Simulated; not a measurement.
# Al11Mo4Re, r2SCAN: a self-consistent calculation at fixed positions

Program: an electronic-structure code (development build), plane waves with its own PAW datasets. The cell is a crystal's, with a point defect. It was generated, and needn't be a real material.

## Input

Lengths are in Å, energies in eV and positions fractional. Keys for the starting density, mixing and convergence are left out.

```yaml
crystal:
  lattice:
    - [0.001923, 3.716149, 0.003182]
    - [8.481255, -1.853687, -0.003476]
    - [1.788098, -0.006341, -8.489413]
  atoms:
    - { symbol: Al, position: [0.004009, 0.99373, 0.853596] }
    - { symbol: Al, position: [0.8971, 0.754243, 0.638171] }
    - { symbol: Al, position: [0.469345, 0.001958, 0.102636] }
    - { symbol: Al, position: [0.755364, 0.503884, 0.960378] }
    - { symbol: Mo, position: [0.989326, 0.008771, 0.337083] }
    - { symbol: Al, position: [0.247021, 0.495433, 0.699278] }
    - { symbol: Al, position: [0.125437, 0.258325, 0.498266] }
    - { symbol: Mo, position: [0.362716, 0.764105, 0.896642] }
    - { symbol: Al, position: [0.259386, 0.495268, 0.209722] }
    - { symbol: Al, position: [0.630116, 0.246737, 0.750017] }
    - { symbol: Al, position: [0.502061, 0.998896, 0.608167] }
    - { symbol: Mo, position: [0.738655, 0.493692, 0.450205] }
    - { symbol: Re, position: [0.61856, 0.247674, 0.271305] }
    - { symbol: Al, position: [0.402533, 0.746694, 0.400999] }
    - { symbol: Mo, position: [0.139123, 0.240216, 0.006491] }
    - { symbol: Al, position: [0.865431, 0.752298, 0.150447] }
kpoints:
  mp_grid: { grid: [5, 2, 2], shift: [0.0, 0.0, 0.0] }
magnetization:
  spin_polarized: false
scf:
  occupations: { method: fermi_dirac }
  lower_state_search: "off"
hamiltonian:
  pseudopotentials: { kind: paw }
  xc: r2scan
basis:
  ecutwfc: 500
```

## Result

- Free energy: -36697.1253 eV per cell, -2293.5703 eV per atom (its zero depends on the PAW datasets)
- Energy extrapolated to zero smearing: -36696.9876 eV per cell
- Valence electrons: 104
- k-points at the start of the run: 12
- Spin: not polarised

Electrons near each atom are the smooth valence density's integral over a sphere (radii in Å: Al 1.40, Mo 1.40, Re 1.40). The spheres may overlap, only waves up to 11 Å⁻¹ are summed, and the values aren't ionic charges.

| Atom | Electrons |
|---|---|
| Al 1 | 2.28 |
| Al 2 | 2.12 |
| Al 3 | 2.31 |
| Al 4 | 2.05 |
| Mo 5 | 12.61 |
| Al 6 | 2.09 |
| Al 7 | 2.32 |
| Mo 8 | 12.58 |
| Al 9 | 2.21 |
| Al 10 | 2.14 |
| Al 11 | 2.14 |
| Mo 12 | 12.64 |
| Re 13 | 13.59 |
| Al 14 | 2.15 |
| Mo 15 | 12.54 |
| Al 16 | 2.14 |

Long-wave Fourier components of the smooth valence density, as its integral over the cell times exp(-iG·r), in electrons:

| h k l | d, Å | Re | Im |
|---|---|---|---|
| 0 0 1 | 8.489 | 1.55 | -17.9 |
| 0 1 0 | 8.300 | 2.12 | -12.6 |
| 0 1 1 | 6.661 | -11.8 | -4.40 |
| 0 1 -1 | 5.403 | 23.6 | 5.07 |
| 0 0 2 | 4.245 | 5.04 | 23.7 |
| 0 2 0 | 4.150 | -9.34 | 0.27 |
| 0 1 2 | 4.141 | -16.5 | 6.22 |
| 0 2 1 | 4.075 | -29.0 | -5.83 |
| 1 0 0 | 3.627 | 0.81 | 1.97 |
| 1 -1 0 | 3.625 | 2.38 | -4.23 |
| 0 1 -2 | 3.498 | -4.59 | -0.50 |
| 0 2 -1 | 3.457 | -22.5 | 5.11 |
| 1 -1 -1 | 3.392 | 7.93 | 21.4 |
| 1 0 1 | 3.389 | 10.6 | -23.3 |

This state isn't known to be the ground state.
